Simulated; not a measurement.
# B8Au4, r2SCAN: a self-consistent calculation at fixed positions

Program: an electronic-structure code (development build), plane waves with its own PAW datasets. The cell is a slab in vacuum. It was generated, and needn't be a real material.

## Input

Lengths are in Å, energies in eV and positions fractional. Keys for the starting density, mixing and convergence are left out.

```yaml
crystal:
  lattice:
    - [3.317537, 0.0, 0.0]
    - [-1.764547, -2.726051, 0.0]
    - [0.0, 0.0, 25.33825]
  atoms:
    - { symbol: B, position: [0.657157, 0.331109, 0.03233] }
    - { symbol: B, position: [0.603206, 0.255266, 0.171959] }
    - { symbol: B, position: [0.570706, 0.261661, 0.321752] }
    - { symbol: B, position: [0.454353, 0.155207, 0.458812] }
    - { symbol: B, position: [0.351189, 0.704898, 0.034996] }
    - { symbol: B, position: [0.28795, 0.609916, 0.180146] }
    - { symbol: B, position: [0.180896, 0.545582, 0.314974] }
    - { symbol: B, position: [0.149388, 0.48708, 0.457939] }
    - { symbol: Au, position: [0.948894, 0.950657, 0.104558] }
    - { symbol: Au, position: [0.873416, 0.874498, 0.248818] }
    - { symbol: Au, position: [0.847071, 0.854084, 0.388625] }
    - { symbol: Au, position: [0.765967, 0.74747, 0.526866] }
kpoints:
  mp_grid: { grid: [6, 7, 1], shift: [0.5, 0.0, 0.0] }
magnetization:
  spin_polarized: false
scf:
  occupations: { method: fermi_dirac }
  lower_state_search: "off"
hamiltonian:
  pseudopotentials: { kind: paw }
  xc: r2scan
basis:
  ecutwfc: 500
```

## Result

- Free energy: -53895.1135 eV per cell, -4491.2595 eV per atom (its zero depends on the PAW datasets)
- Energy extrapolated to zero smearing: -53895.0392 eV per cell
- Valence electrons: 100
- k-points at the start of the run: 21
- Spin: not polarised

Electrons near each atom are the smooth valence density's integral over a sphere (radii in Å: B 1.15, Au 1.40). The spheres may overlap, only waves up to 11 Å⁻¹ are summed, and the values aren't ionic charges.

| Atom | Electrons |
|---|---|
| B 1 | 2.76 |
| B 2 | 2.89 |
| B 3 | 2.95 |
| B 4 | 2.94 |
| B 5 | 2.80 |
| B 6 | 2.89 |
| B 7 | 2.92 |
| B 8 | 2.92 |
| Au 9 | 17.88 |
| Au 10 | 17.92 |
| Au 11 | 17.94 |
| Au 12 | 17.75 |

Long-wave Fourier components of the smooth valence density, as its integral over the cell times exp(-iG·r), in electrons:

| h k l | d, Å | Re | Im |
|---|---|---|---|
| 0 0 1 | 25.338 | -17.7 | -52.8 |
| 0 0 2 | 12.669 | 9.81 | -5.76 |
| 0 0 3 | 8.446 | -13.5 | -9.85 |
| 0 0 4 | 6.335 | 3.16 | -12.2 |
| 0 0 5 | 5.068 | -10.2 | 1.06 |
| 0 0 6 | 4.223 | -15.9 | -14.4 |
| 0 0 7 | 3.620 | -7.77 | 38.8 |
| 0 0 8 | 3.167 | 23.6 | -9.60 |
| 1 -1 0 | 2.883 | 40.1 | -0.99 |
| 1 -1 1 | 2.864 | -10.3 | -19.4 |
| 1 -1 -1 | 2.864 | -11.5 | 21.8 |
| 0 0 9 | 2.815 | -0.13 | 2.83 |
| 1 -1 2 | 2.811 | 3.06 | -4.92 |
| 1 -1 -2 | 2.811 | 4.07 | 2.04 |

This state isn't known to be the ground state.
